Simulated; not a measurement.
# Al5Sn2, a composed functional: a self-consistent calculation at fixed positions

Program: an electronic-structure code (development build), plane waves with its own PAW datasets. The cell is a known structure type with other elements put in, then strained and with its atoms displaced. It was generated, and needn't be a real material.

## Input

Lengths are in Å, energies in eV and positions fractional. Keys for the starting density, mixing and convergence are left out.

```yaml
crystal:
  lattice:
    - [-0.041004, -0.031761, 4.426066]
    - [3.921972, -0.099417, -0.036018]
    - [1.758221, 8.517277, -2.293696]
  atoms:
    - { symbol: Al, position: [0.432398, 0.141332, 0.840223] }
    - { symbol: Al, position: [0.555045, 0.921791, 0.123206] }
    - { symbol: Sn, position: [0.416745, 0.665176, 0.72044] }
    - { symbol: Sn, position: [0.661242, 0.247907, 0.274697] }
    - { symbol: Al, position: [0.917595, 0.494208, 0.007966] }
    - { symbol: Al, position: [0.217512, 0.898141, 0.380342] }
    - { symbol: Al, position: [0.84847, 0.181744, 0.653531] }
kpoints:
  mp_grid: { grid: [4, 5, 2], shift: [0.5, 0.5, 0.5] }
magnetization:
  spin_polarized: false
scf:
  occupations: { method: gaussian, width: 0.0208 }
  lower_state_search: "off"
hamiltonian:
  pseudopotentials: { kind: paw }
  xc: { exchange: slater, correlation: none }
basis:
  ecutwfc: 420
```

## Result

- Free energy: -13920.3206 eV per cell, -1988.6172 eV per atom (its zero depends on the PAW datasets)
- Energy extrapolated to zero smearing: -13920.3201 eV per cell
- Valence electrons: 43
- k-points at the start of the run: 20
- Spin: not polarised

Electrons near each atom are the smooth valence density's integral over a sphere (radii in Å: Al 1.40, Sn 1.40). The spheres may overlap, only waves up to 11 Å⁻¹ are summed, and the values aren't ionic charges.

| Atom | Electrons |
|---|---|
| Al 1 | 2.87 |
| Al 2 | 2.84 |
| Sn 3 | 12.77 |
| Sn 4 | 12.75 |
| Al 5 | 1.86 |
| Al 6 | 1.87 |
| Al 7 | 1.88 |

Long-wave Fourier components of the smooth valence density, as its integral over the cell times exp(-iG·r), in electrons:

| h k l | d, Å | Re | Im |
|---|---|---|---|
| 0 0 1 | 8.542 | -2.02 | 0.50 |
| 1 0 -1 | 4.300 | -11.6 | 3.82 |
| 0 0 2 | 4.271 | -19.2 | -0.75 |
| 1 0 0 | 4.268 | -14.9 | 3.95 |
| 0 1 0 | 3.862 | -2.94 | -2.10 |
| 0 1 1 | 3.776 | -15.5 | -5.31 |
| 1 0 -2 | 3.520 | 15.0 | -4.04 |
| 1 0 1 | 3.469 | 13.2 | -2.62 |
| 0 1 -1 | 3.308 | 15.0 | 4.62 |
| 0 1 2 | 3.152 | 8.26 | 3.39 |
| 1 -1 -1 | 2.961 | 12.6 | -8.01 |
| 1 1 0 | 2.906 | 13.0 | 0.07 |
| 0 0 3 | 2.847 | 7.84 | -0.15 |
| 1 -1 0 | 2.823 | -7.44 | 3.45 |

This state isn't known to be the ground state.
